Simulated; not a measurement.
# La2Br6, HSE06: a self-consistent calculation at fixed positions

Program: an electronic-structure code (development build), plane waves with its own PAW datasets. The cell is a known structure type with other elements put in, then strained and with its atoms displaced. It was generated, and needn't be a real material.

## Input

Lengths are in Å, energies in eV and positions fractional. Keys for the starting density, mixing and convergence are left out.

```yaml
crystal:
  lattice:
    - [3.855021, 6.670457, 0.030594]
    - [-3.892662, 6.692189, 0.046106]
    - [-0.008803, 0.025131, 4.379178]
  atoms:
    - { symbol: La, position: [0.343607, 0.330441, 0.242384] }
    - { symbol: La, position: [0.650638, 0.673245, 0.74795] }
    - { symbol: Br, position: [0.380414, 0.904544, 0.221135] }
    - { symbol: Br, position: [0.119547, 0.297856, 0.717553] }
    - { symbol: Br, position: [0.693381, 0.386936, 0.284766] }
    - { symbol: Br, position: [0.617587, 0.085898, 0.745726] }
    - { symbol: Br, position: [0.927872, 0.710107, 0.263711] }
    - { symbol: Br, position: [0.298797, 0.607616, 0.720717] }
kpoints:
  mp_grid: { grid: [2, 2, 3], shift: [0, 0, 0] }
magnetization:
  spin_polarized: false
scf:
  occupations: { method: gaussian, width: 0.013 }
hamiltonian:
  pseudopotentials: { kind: paw }
  xc: hse06
basis:
  ecutwfc: 420
```

## Result

The hybrid ran on the mesh above. Its free energy and density were then corrected to a 3×3×4 mesh, by adding the change that a PBE run showed between the two meshes.

- Free energy: -29235.6688 eV per cell, -3654.4586 eV per atom (its zero depends on the PAW datasets)
- Valence electrons: 64
- k-points at the start of the run: 8
- Spin: not polarised

Electrons near each atom are the smooth valence density's integral over a sphere (radii in Å: La 1.40, Br 1.40). The spheres may overlap, only waves up to 11 Å⁻¹ are summed, and the values aren't ionic charges.

| Atom | Electrons |
|---|---|
| La 1 | 8.16 |
| La 2 | 8.08 |
| Br 3 | 6.20 |
| Br 4 | 6.23 |
| Br 5 | 6.21 |
| Br 6 | 6.20 |
| Br 7 | 6.15 |
| Br 8 | 6.23 |

Long-wave Fourier components of the smooth valence density, as its integral over the cell times exp(-iG·r), in electrons:

| h k l | d, Å | Re | Im |
|---|---|---|---|
| 0 1 0 | 6.719 | -10.4 | 0.31 |
| 1 0 0 | 6.686 | -12.5 | -1.80 |
| 1 1 0 | 6.681 | -9.54 | 1.90 |
| 0 0 1 | 4.379 | -2.28 | 0.01 |
| 1 -1 0 | 3.874 | 2.84 | 0.21 |
| 1 2 0 | 3.871 | 2.38 | 0.28 |
| 2 1 0 | 3.852 | 1.21 | 2.85 |
| 0 1 1 | 3.684 | -0.51 | 0.79 |
| 1 1 1 | 3.682 | 2.09 | -1.50 |
| 1 0 1 | 3.667 | -3.17 | -1.31 |
| 1 0 -1 | 3.659 | 1.33 | 0.25 |
| 0 1 -1 | 3.653 | 4.41 | 0.67 |
| 1 1 -1 | 3.643 | -3.31 | 0.79 |
| 0 2 0 | 3.359 | -6.82 | 0.65 |

This state isn't known to be the ground state.
